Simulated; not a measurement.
# CoW2B2, a composed functional: a self-consistent calculation at fixed positions

Program: an electronic-structure code (development build), plane waves with its own PAW datasets. The cell is strained, with displaced atoms. It was generated, and needn't be a real material.

## Input

Lengths are in Å, energies in eV and positions fractional. Keys for the starting density, mixing and convergence are left out.

```yaml
crystal:
  lattice:
    - [-0.02542, -0.012296, 3.20678]
    - [3.476428, -2.255487, 1.583918]
    - [3.538357, 2.312082, -1.640526]
  atoms:
    - { symbol: Co, position: [0.053114, 0.022319, 0.022881], spin: 3.0 }
    - { symbol: W, position: [0.471384, 0.700837, 0.690626], spin: 1.0 }
    - { symbol: W, position: [0.53352, 0.260309, 0.289585], spin: 1.0 }
    - { symbol: B, position: [0.843263, 0.730788, 0.267664] }
    - { symbol: B, position: [0.239414, 0.328195, 0.728212] }
kpoints:
  mp_grid: { grid: [7, 5, 5], shift: [0, 0, 0] }
magnetization:
  spin_polarized: true
scf:
  occupations: { method: cold, width: 0.2061 }
hamiltonian:
  pseudopotentials: { kind: paw }
  xc:
    exchange: pbe
    correlation: pbe
    exx: { coeff: 0.258, omega: 0.316 }
basis:
  ecutwfc: 420
```

## Result

- Free energy: -26207.6877 eV per cell, -5241.5375 eV per atom (its zero depends on the PAW datasets)
- Energy extrapolated to zero smearing: -26207.6907 eV per cell
- Valence electrons: 51
- k-points at the start of the run: 88
- Spin: collinear
- Total spin moment of the cell: about 1.0 μB

Electrons near each atom are the smooth valence density's integral over a sphere (radii in Å: Co 1.39, W 1.40, B 1.15). The spheres may overlap, only waves up to 11 Å⁻¹ are summed, and the values aren't ionic charges. The spin moments are the program's own, from other spheres that don't overlap.

| Atom | Electrons | Spin moment, μB |
|---|---|---|
| Co 1 | 17.99 | 1.01 |
| W 2 | 12.94 | 0.00 |
| W 3 | 12.85 | 0.03 |
| B 4 | 3.34 | -0.01 |
| B 5 | 3.34 | -0.01 |

Long-wave Fourier components of the smooth valence density, as its integral over the cell times exp(-iG·r), in electrons:

| h k l | d, Å | Re | Im |
|---|---|---|---|
| 0 0 1 | 3.848 | 7.81 | -2.39 |
| 0 1 0 | 3.792 | 9.41 | -2.17 |
| 0 1 1 | 3.507 | 1.51 | -7.27 |
| 1 0 -1 | 2.934 | 11.4 | -1.76 |
| 1 1 0 | 2.899 | 14.0 | -3.93 |
| 1 1 -1 | 2.631 | -1.02 | -4.53 |
| 1 0 0 | 2.613 | -0.24 | -3.91 |
| 0 1 -1 | 2.277 | 18.9 | 0.95 |
| 1 0 -2 | 2.127 | 17.8 | -1.56 |
| 1 -1 -1 | 2.099 | 18.5 | -2.18 |
| 0 1 2 | 2.094 | 15.0 | -2.65 |
| 1 1 1 | 2.091 | 14.5 | -4.74 |
| 1 2 0 | 2.083 | 15.1 | -4.34 |
| 0 2 1 | 2.067 | 13.4 | -2.27 |

This state isn't known to be the ground state.
